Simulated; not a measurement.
# Co2Bi2Ca, r2SCAN: a self-consistent calculation at fixed positions

Program: an electronic-structure code (development build), plane waves with its own PAW datasets. The cell is a known structure type with other elements put in, then strained and with its atoms displaced. It was generated, and needn't be a real material.

## Input

Lengths are in Å, energies in eV and positions fractional. Keys for the starting density, mixing and convergence are left out.

```yaml
crystal:
  lattice:
    - [2.311163, 3.996125, -0.003196]
    - [-2.26701, 3.970634, -0.005407]
    - [0.00359, -0.008065, 7.422503]
  atoms:
    - { symbol: Co, position: [0.337966, 0.329662, 0.62567] }
    - { symbol: Co, position: [0.672411, 0.668589, 0.35363] }
    - { symbol: Bi, position: [0.334897, 0.334591, 0.24168] }
    - { symbol: Bi, position: [0.662595, 0.671279, 0.762032] }
    - { symbol: Ca, position: [0.988378, 0.016443, 0.00128] }
kpoints:
  mp_grid: { grid: [5, 5, 3], shift: [0.5, 0.0, 0.0] }
magnetization:
  spin_polarized: false
scf:
  occupations: { method: fermi_dirac, width: 0.0203 }
  lower_state_search: "off"
hamiltonian:
  pseudopotentials: { kind: paw }
  xc: r2scan
basis:
  ecutwfc: 500
```

## Result

- Free energy: -36904.2695 eV per cell, -7380.8539 eV per atom (its zero depends on the PAW datasets)
- Energy extrapolated to zero smearing: -36904.2640 eV per cell
- Valence electrons: 74
- k-points at the start of the run: 38
- Spin: not polarised

Electrons near each atom are the smooth valence density's integral over a sphere (radii in Å: Co 1.39, Bi 1.40, Ca 1.40). The spheres may overlap, only waves up to 11 Å⁻¹ are summed, and the values aren't ionic charges.

| Atom | Electrons |
|---|---|
| Co 1 | 16.10 |
| Co 2 | 16.13 |
| Bi 3 | 12.95 |
| Bi 4 | 12.91 |
| Ca 5 | 8.43 |

Long-wave Fourier components of the smooth valence density, as its integral over the cell times exp(-iG·r), in electrons:

| h k l | d, Å | Re | Im |
|---|---|---|---|
| 0 0 1 | 7.423 | -10.7 | -1.46 |
| 1 0 0 | 3.988 | -17.8 | 0.89 |
| 1 1 0 | 3.983 | -17.9 | 0.29 |
| 0 1 0 | 3.950 | -16.9 | -0.59 |
| 0 0 2 | 3.711 | -16.5 | -0.17 |
| 1 0 -1 | 3.514 | 12.4 | 1.68 |
| 1 0 1 | 3.513 | 16.3 | 1.34 |
| 1 1 -1 | 3.513 | 16.2 | -2.62 |
| 1 1 1 | 3.507 | 13.3 | -0.89 |
| 0 1 -1 | 3.490 | 12.2 | -0.15 |
| 0 1 1 | 3.484 | 16.0 | 1.67 |
| 1 1 -2 | 2.718 | -7.77 | 2.89 |
| 1 0 -2 | 2.717 | 35.7 | -2.87 |
| 1 0 2 | 2.717 | -7.96 | -1.63 |

This state isn't known to be the ground state.
